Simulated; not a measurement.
# Si2Cu2Er2, r2SCAN: a self-consistent calculation at fixed positions

Program: an electronic-structure code (development build), plane waves with its own PAW datasets. The cell is disordered. It was generated, and needn't be a real material.

## Input

Lengths are in Å, energies in eV and positions fractional. Keys for the starting density, mixing and convergence are left out.

```yaml
crystal:
  lattice:
    - [5.376152, 0.368626, -0.51019]
    - [-0.671728, 4.970343, 0.087444]
    - [0.62827, -0.234546, 4.270734]
  atoms:
    - { symbol: Si, position: [0.995062, 0.024654, 0.557285] }
    - { symbol: Si, position: [0.599351, 0.981555, 0.745598] }
    - { symbol: Cu, position: [0.676416, 0.836529, 0.228381] }
    - { symbol: Cu, position: [0.899377, 0.524361, 0.532817] }
    - { symbol: Er, position: [0.177761, 0.77156, 0.027869] }
    - { symbol: Er, position: [0.412785, 0.319777, 0.372944] }
kpoints:
  mp_grid: { grid: [4, 4, 4], shift: [0.0, 0.5, 0.5] }
magnetization:
  spin_polarized: false
scf:
  occupations: { method: fermi_dirac }
  lower_state_search: standard
hamiltonian:
  pseudopotentials: { kind: paw }
  xc: r2scan
basis:
  ecutwfc: 500
```

## Result

- Free energy: -38733.6668 eV per cell, -6455.6111 eV per atom (its zero depends on the PAW datasets)
- Energy extrapolated to zero smearing: -38733.2918 eV per cell
- Valence electrons: 90
- k-points at the start of the run: 32
- Spin: not polarised

Electrons near each atom are the smooth valence density's integral over a sphere (radii in Å: Si 1.40, Cu 1.40, Er 1.40). The spheres may overlap, only waves up to 11 Å⁻¹ are summed, and the values aren't ionic charges.

| Atom | Electrons |
|---|---|
| Si 1 | 3.67 |
| Si 2 | 3.61 |
| Cu 3 | 18.93 |
| Cu 4 | 18.56 |
| Er 5 | 20.15 |
| Er 6 | 20.08 |

Long-wave Fourier components of the smooth valence density, as its integral over the cell times exp(-iG·r), in electrons:

| h k l | d, Å | Re | Im |
|---|---|---|---|
| 1 0 0 | 5.395 | -1.00 | 0.69 |
| 0 1 0 | 4.998 | -8.15 | 18.7 |
| 0 0 1 | 4.312 | -11.1 | -25.6 |
| 1 -1 0 | 3.791 | -2.31 | -14.6 |
| 1 1 0 | 3.554 | -15.8 | 15.4 |
| 1 0 1 | 3.443 | 4.25 | 1.85 |
| 0 1 -1 | 3.354 | 16.1 | 29.3 |
| 1 0 -1 | 3.299 | -1.09 | -31.6 |
| 0 1 1 | 3.183 | 25.8 | 19.2 |
| 1 -1 1 | 2.953 | -3.61 | -7.51 |
| 1 1 -1 | 2.754 | 10.9 | -8.50 |
| 1 -1 -1 | 2.752 | -15.6 | 24.9 |
| 1 1 1 | 2.731 | 35.9 | 10.7 |
| 2 0 0 | 2.698 | -5.09 | 2.77 |

This state isn't known to be the ground state.
